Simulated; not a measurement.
# Ga4S6, PBE: a self-consistent calculation at fixed positions

Program: an electronic-structure code (development build), plane waves with its own PAW datasets. The cell matches entry 8101056 of the Crystallography Open Database, at 1.011 times its volume per atom.

## Input

Lengths are in Å, energies in eV and positions fractional. Keys for the starting density, mixing and convergence are left out.

```yaml
crystal:
  lattice:
    - [0.0, 6.418523, 0.0]
    - [5.573928, -3.209261, 0.0]
    - [3.647287, 0.0, -6.029517]
  atoms:
    - { symbol: Ga, position: [0.44447, 0.08426, 0.87488] }
    - { symbol: Ga, position: [0.63979, 0.08426, 0.37488] }
    - { symbol: Ga, position: [0.13232, 0.40052, 0.88441] }
    - { symbol: Ga, position: [0.2682, 0.40052, 0.38441] }
    - { symbol: S, position: [0.0811, 0.99, 0.0162] }
    - { symbol: S, position: [0.9089, 0.99, 0.5162] }
    - { symbol: S, position: [0.2453, 0.6756, 0.5001] }
    - { symbol: S, position: [0.4303, 0.6756, 0.0001] }
    - { symbol: S, position: [0.7581, 0.3482, 0.9916] }
    - { symbol: S, position: [0.5901, 0.3482, 0.4916] }
kpoints:
  mp_grid: { grid: [4, 4, 3], shift: [0.0, 0.0, 0.0] }
magnetization:
  spin_polarized: false
scf:
  occupations: { method: fermi_dirac }
  lower_state_search: "off"
hamiltonian:
  pseudopotentials: { kind: paw }
  xc: pbe
basis:
  ecutwfc: 420
```

## Result

- Free energy: -20551.0630 eV per cell, -2055.1063 eV per atom (its zero depends on the PAW datasets)
- Energy extrapolated to zero smearing: -20551.0629 eV per cell
- Valence electrons: 88
- k-points at the start of the run: 17
- Spin: not polarised

Electrons near each atom are the smooth valence density's integral over a sphere (radii in Å: Ga 1.40, S 1.32). The spheres may overlap, only waves up to 11 Å⁻¹ are summed, and the values aren't ionic charges.

| Atom | Electrons |
|---|---|
| Ga 1 | 12.35 |
| Ga 2 | 12.35 |
| Ga 3 | 12.34 |
| Ga 4 | 12.34 |
| S 5 | 5.40 |
| S 6 | 5.40 |
| S 7 | 5.40 |
| S 8 | 5.40 |
| S 9 | 5.39 |
| S 10 | 5.39 |

Long-wave Fourier components of the smooth valence density, as its integral over the cell times exp(-iG·r), in electrons:

| h k l | d, Å | Re | Im |
|---|---|---|---|
| 1 -1 0 | 5.325 | -11.0 | 13.8 |
| 1 0 0 | 5.325 | -11.0 | -13.8 |
| 0 1 0 | 4.769 | 1.09 | -22.4 |
| 1 0 1 | 4.726 | 10.1 | -2.94 |
| 1 -1 -1 | 4.726 | -10.1 | -2.94 |
| 1 0 -1 | 3.519 | -1.95 | -8.92 |
| 1 -1 1 | 3.519 | 1.95 | -8.92 |
| 0 1 2 | 3.492 | 19.4 | -0.97 |
| 1 1 1 | 3.216 | 0.02 | -27.8 |
| 1 -2 -1 | 3.216 | -0.02 | -27.8 |
| 2 -1 0 | 3.209 | 26.6 | 0.00 |
| 1 -1 -2 | 3.025 | 11.8 | 11.7 |
| 1 0 2 | 3.025 | 11.8 | -11.7 |
| 0 0 2 | 3.015 | 18.0 | 35.7 |

This state isn't known to be the ground state.
